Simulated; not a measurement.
# O2Al6, PBE: a self-consistent calculation at fixed positions

Program: an electronic-structure code (development build), plane waves with its own PAW datasets. The cell is a known structure type with other elements put in, then strained and with its atoms displaced. It was generated, and needn't be a real material.

## Input

Lengths are in Å, energies in eV and positions fractional. Keys for the starting density, mixing and convergence are left out.

```yaml
crystal:
  lattice:
    - [5.931978, -0.004176, -0.091296]
    - [-2.969606, 4.943738, 0.035669]
    - [-0.052427, -0.006617, 3.273682]
  atoms:
    - { symbol: O, position: [0.360858, 0.659279, 0.191398] }
    - { symbol: O, position: [0.684605, 0.357325, 0.800216] }
    - { symbol: Al, position: [0.312665, 0.213934, 0.195173] }
    - { symbol: Al, position: [0.090847, 0.392819, 0.804119] }
    - { symbol: Al, position: [0.688505, 0.077683, 0.274723] }
    - { symbol: Al, position: [0.648289, 0.70329, 0.724288] }
    - { symbol: Al, position: [0.841401, 0.572776, 0.10949] }
    - { symbol: Al, position: [0.283258, 0.858862, 0.73094] }
kpoints:
  mp_grid: { grid: [4, 4, 6], shift: [0.0, 0.5, 0.5] }
magnetization:
  spin_polarized: false
scf:
  occupations: { method: fermi_dirac }
  lower_state_search: "off"
hamiltonian:
  pseudopotentials: { kind: paw }
  xc: pbe
basis:
  ecutwfc: 420
```

## Result

- Free energy: -4351.1336 eV per cell, -543.8917 eV per atom (its zero depends on the PAW datasets)
- Energy extrapolated to zero smearing: -4351.0870 eV per cell
- Valence electrons: 30
- k-points at the start of the run: 48
- Spin: not polarised

Electrons near each atom are the smooth valence density's integral over a sphere (radii in Å: O 0.95, Al 1.40). The spheres may overlap, only waves up to 11 Å⁻¹ are summed, and the values aren't ionic charges.

| Atom | Electrons |
|---|---|
| O 1 | 5.73 |
| O 2 | 5.92 |
| Al 3 | 2.32 |
| Al 4 | 2.69 |
| Al 5 | 2.45 |
| Al 6 | 2.60 |
| Al 7 | 4.47 |
| Al 8 | 2.65 |

Long-wave Fourier components of the smooth valence density, as its integral over the cell times exp(-iG·r), in electrons:

| h k l | d, Å | Re | Im |
|---|---|---|---|
| 1 -1 0 | 5.088 | -4.68 | 0.13 |
| 1 0 0 | 5.081 | -5.76 | 1.02 |
| 0 1 0 | 4.942 | -6.52 | 0.54 |
| 0 0 1 | 3.272 | 3.91 | 0.43 |
| 2 -1 0 | 2.965 | 7.81 | -1.69 |
| 1 -2 0 | 2.882 | 7.56 | -0.16 |
| 1 1 0 | 2.878 | 7.04 | -2.12 |
| 1 0 -1 | 2.788 | 5.07 | -1.01 |
| 1 -1 -1 | 2.784 | -7.80 | 0.72 |
| 0 1 -1 | 2.734 | -7.71 | 0.80 |
| 0 1 1 | 2.723 | 3.61 | -0.46 |
| 1 -1 1 | 2.722 | 5.88 | -0.82 |
| 1 0 1 | 2.716 | -7.30 | 1.13 |
| 2 -2 0 | 2.544 | -5.37 | 0.90 |

This state isn't known to be the ground state.
